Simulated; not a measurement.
# Au2Yb2Sb2, PBE: a self-consistent calculation at fixed positions

Program: an electronic-structure code (development build), plane waves with its own PAW datasets. The cell is strained, with displaced atoms. It was generated, and needn't be a real material.

## Input

Lengths are in Å, energies in eV and positions fractional. Keys for the starting density, mixing and convergence are left out.

```yaml
crystal:
  lattice:
    - [4.584393, -0.000446, 0.003232]
    - [-2.292582, 3.987361, -0.000691]
    - [0.005387, 0.00178, 7.675023]
  atoms:
    - { symbol: Au, position: [0.368014, 0.710799, 0.056242] }
    - { symbol: Au, position: [0.648728, 0.305285, 0.547436] }
    - { symbol: Yb, position: [0.018748, 0.984428, 0.247041] }
    - { symbol: Yb, position: [0.935142, 0.944888, 0.743514] }
    - { symbol: Sb, position: [0.34268, 0.669492, 0.470499] }
    - { symbol: Sb, position: [0.679984, 0.318935, 0.98208] }
kpoints:
  mp_grid: { grid: [5, 5, 3], shift: [0.0, 0.5, 0.5] }
magnetization:
  spin_polarized: false
scf:
  occupations: { method: fermi_dirac, width: 0.0883 }
  lower_state_search: "off"
hamiltonian:
  pseudopotentials: { kind: paw }
  xc: pbe
basis:
  ecutwfc: 420
```

## Result

- Free energy: -66861.7603 eV per cell, -11143.6267 eV per atom (its zero depends on the PAW datasets)
- Energy extrapolated to zero smearing: -66861.7213 eV per cell
- Valence electrons: 116
- k-points at the start of the run: 38
- Spin: not polarised

Electrons near each atom are the smooth valence density's integral over a sphere (radii in Å: Au 1.40, Yb 1.40, Sb 1.40). The spheres may overlap, only waves up to 11 Å⁻¹ are summed, and the values aren't ionic charges.

| Atom | Electrons |
|---|---|
| Au 1 | 18.03 |
| Au 2 | 17.99 |
| Yb 3 | 22.10 |
| Yb 4 | 22.08 |
| Sb 5 | 13.30 |
| Sb 6 | 13.31 |

Long-wave Fourier components of the smooth valence density, as the integral over the cell of the density times exp(-iG·r), in electrons:

| h k l | d, Å | Re | Im |
|---|---|---|---|
| 0 0 1 | 7.675 | -0.66 | -1.92 |
| 0 1 0 | 3.987 | 18.4 | 8.35 |
| 1 -1 0 | 3.975 | 9.49 | -1.57 |
| 1 0 0 | 3.974 | 7.37 | 7.03 |
| 0 0 2 | 3.837 | 5.20 | -13.0 |
| 0 1 1 | 3.539 | 8.02 | 5.32 |
| 0 1 -1 | 3.538 | -4.96 | 6.93 |
| 1 0 1 | 3.531 | -18.4 | -2.47 |
| 1 -1 1 | 3.531 | 2.59 | 5.32 |
| 1 -1 -1 | 3.528 | -6.72 | 3.58 |
| 1 0 -1 | 3.527 | 18.3 | -2.40 |
| 0 1 2 | 2.766 | -41.7 | -8.13 |
| 0 1 -2 | 2.764 | -43.0 | -7.53 |
| 1 0 2 | 2.763 | -47.4 | 1.80 |

This state isn't known to be the ground state.
